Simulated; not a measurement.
# Cl5BrCs2V2, PBE: a self-consistent calculation at fixed positions

Program: an electronic-structure code (development build), plane waves with its own PAW datasets. The cell is a crystal's, with a point defect. It was generated, and needn't be a real material.

## Input

Lengths are in Å, energies in eV and positions fractional. Keys for the starting density, mixing and convergence are left out.

```yaml
crystal:
  lattice:
    - [3.487239, 6.617181, -0.070256]
    - [-3.769629, 6.780219, 0.050136]
    - [-0.100438, -0.009691, 6.062978]
  atoms:
    - { symbol: Cl, position: [0.183909, 0.185523, 0.214641] }
    - { symbol: Br, position: [0.8365, 0.328926, 0.752262] }
    - { symbol: Cl, position: [0.713984, 0.147174, 0.209445] }
    - { symbol: Cl, position: [0.81276, 0.858536, 0.726466] }
    - { symbol: Cl, position: [0.194658, 0.651583, 0.290321] }
    - { symbol: Cl, position: [0.339249, 0.851711, 0.751559] }
    - { symbol: Cs, position: [0.642861, 0.673676, 0.246885] }
    - { symbol: Cs, position: [0.33651, 0.339161, 0.759362] }
    - { symbol: V, position: [0.012822, 0.958697, 0.013745] }
    - { symbol: V, position: [0.015071, 0.980882, 0.495055] }
  symmetry: { detect: false, time_reversal: true }
kpoints:
  mp_grid: { grid: [3, 3, 3], shift: [0.5, 0.0, 0.0] }
magnetization:
  spin_polarized: true
scf:
  occupations: { method: methfessel_paxton, width: 0.0454 }
  lower_state_search: "off"
hamiltonian:
  pseudopotentials: { kind: paw }
  xc: pbe
total_charge: -2
basis:
  ecutwfc: 420
```

## Result

- Free energy: -25346.7007 eV per cell, -2534.6701 eV per atom (its zero depends on the PAW datasets)
- Energy extrapolated to zero smearing: -25346.7011 eV per cell
- Valence electrons: 88
- k-points at the start of the run: 14
- Spin: collinear
- Total spin moment of the cell: about 0.0 μB

Electrons near each atom are the smooth valence density's integral over a sphere (radii in Å: Cl 1.28, Br 1.40, Cs 1.40, V 1.40). The spheres may overlap, only waves up to 11 Å⁻¹ are summed, and the values aren't ionic charges. The spin moments are the program's own, from other spheres that don't overlap.

| Atom | Electrons | Spin moment, μB |
|---|---|---|
| Cl 1 | 6.24 | 0.01 |
| Br 2 | 6.17 | 0.00 |
| Cl 3 | 6.37 | -0.01 |
| Cl 4 | 6.28 | 0.01 |
| Cl 5 | 6.30 | 0.00 |
| Cl 6 | 6.28 | 0.01 |
| Cs 7 | 6.73 | 0.00 |
| Cs 8 | 6.73 | 0.00 |
| V 9 | 12.15 | -2.50 |
| V 10 | 12.07 | 2.70 |

Long-wave Fourier components of the smooth valence density, as its integral over the cell times exp(-iG·r), in electrons:

| h k l | d, Å | Re | Im |
|---|---|---|---|
| 1 1 0 | 6.694 | 22.8 | 2.02 |
| 0 1 0 | 6.494 | 23.4 | 3.57 |
| 1 0 0 | 6.261 | 20.7 | -2.50 |
| 0 0 1 | 6.060 | 1.06 | -1.21 |
| 1 1 -1 | 4.502 | -0.03 | 2.30 |
| 0 1 1 | 4.493 | 1.64 | -2.23 |
| 1 1 1 | 4.483 | -1.31 | -2.13 |
| 1 0 -1 | 4.423 | -0.10 | 2.39 |
| 0 1 -1 | 4.371 | 0.48 | -2.87 |
| 1 0 1 | 4.289 | -1.53 | -0.97 |
| 1 2 0 | 3.876 | 18.7 | 6.29 |
| 2 1 0 | 3.728 | 18.6 | 3.83 |
| 1 -1 0 | 3.624 | 18.5 | -0.24 |
| 2 2 0 | 3.347 | 3.60 | 6.10 |

This state isn't known to be the ground state.
